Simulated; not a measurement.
# F6NaCeLa2, r2SCAN: a self-consistent calculation at fixed positions

Program: an electronic-structure code (development build), plane waves with its own PAW datasets. The cell is a known structure type with other elements put in, then strained and with its atoms displaced. It was generated, and needn't be a real material.

## Input

Lengths are in Å, energies in eV and positions fractional. Keys for the starting density, mixing and convergence are left out.

```yaml
crystal:
  lattice:
    - [0.026253, 4.416713, 4.411148]
    - [4.486157, 0.028673, 4.408728]
    - [4.38903, 4.317165, 0.1258]
  atoms:
    - { symbol: F, position: [0.738979, 0.260613, 0.246047] }
    - { symbol: F, position: [0.242316, 0.770245, 0.232237] }
    - { symbol: F, position: [0.244126, 0.769416, 0.740447] }
    - { symbol: F, position: [0.740655, 0.236759, 0.751382] }
    - { symbol: F, position: [0.212378, 0.281729, 0.723722] }
    - { symbol: F, position: [0.79497, 0.774995, 0.197671] }
    - { symbol: Na, position: [0.524888, 0.488385, 0.493561] }
    - { symbol: Ce, position: [0.002854, 0.018714, 0.007817] }
    - { symbol: La, position: [0.222811, 0.237957, 0.24868] }
    - { symbol: La, position: [0.753841, 0.752661, 0.738877] }
kpoints:
  mp_grid: { grid: [4, 4, 4], shift: [0.5, 0.5, 0.0] }
magnetization:
  spin_polarized: false
scf:
  occupations: { method: methfessel_paxton, width: 0.0163 }
  lower_state_search: standard
hamiltonian:
  pseudopotentials: { kind: paw }
  xc: r2scan
basis:
  ecutwfc: 500
```

## Result

- Free energy: -25474.7423 eV per cell, -2547.4742 eV per atom (its zero depends on the PAW datasets)
- Energy extrapolated to zero smearing: -25474.7422 eV per cell
- Valence electrons: 85
- k-points at the start of the run: 32
- Spin: not polarised

Electrons near each atom are the smooth valence density's integral over a sphere (radii in Å: F 0.96, Na 1.40, Ce 1.40, La 1.40). The spheres may overlap, only waves up to 11 Å⁻¹ are summed, and the values aren't ionic charges.

| Atom | Electrons |
|---|---|
| F 1 | 6.78 |
| F 2 | 6.80 |
| F 3 | 6.73 |
| F 4 | 6.75 |
| F 5 | 6.78 |
| F 6 | 6.81 |
| Na 7 | 8.59 |
| Ce 8 | 10.04 |
| La 9 | 8.24 |
| La 10 | 8.23 |

Long-wave Fourier components of the smooth valence density, as its integral over the cell times exp(-iG·r), in electrons:

| h k l | d, Å | Re | Im |
|---|---|---|---|
| 1 1 1 | 5.120 | 0.33 | -1.47 |
| 1 0 0 | 5.080 | 5.02 | 1.08 |
| 0 1 0 | 5.074 | 2.58 | -1.61 |
| 0 0 1 | 4.927 | 1.43 | -0.44 |
| 0 1 1 | 4.423 | 14.2 | 0.56 |
| 1 0 1 | 4.351 | 14.1 | -0.25 |
| 1 1 0 | 4.344 | 15.2 | -0.63 |
| 1 2 1 | 3.144 | 8.83 | 3.35 |
| 1 -1 0 | 3.128 | 8.50 | -1.51 |
| 2 1 1 | 3.121 | 9.44 | -1.75 |
| 1 1 2 | 3.076 | 8.01 | 1.55 |
| 1 0 -1 | 3.056 | 9.54 | 1.83 |
| 0 1 -1 | 3.029 | 9.58 | 3.68 |
| 0 2 1 | 2.685 | -3.09 | -2.19 |

This state isn't known to be the ground state.
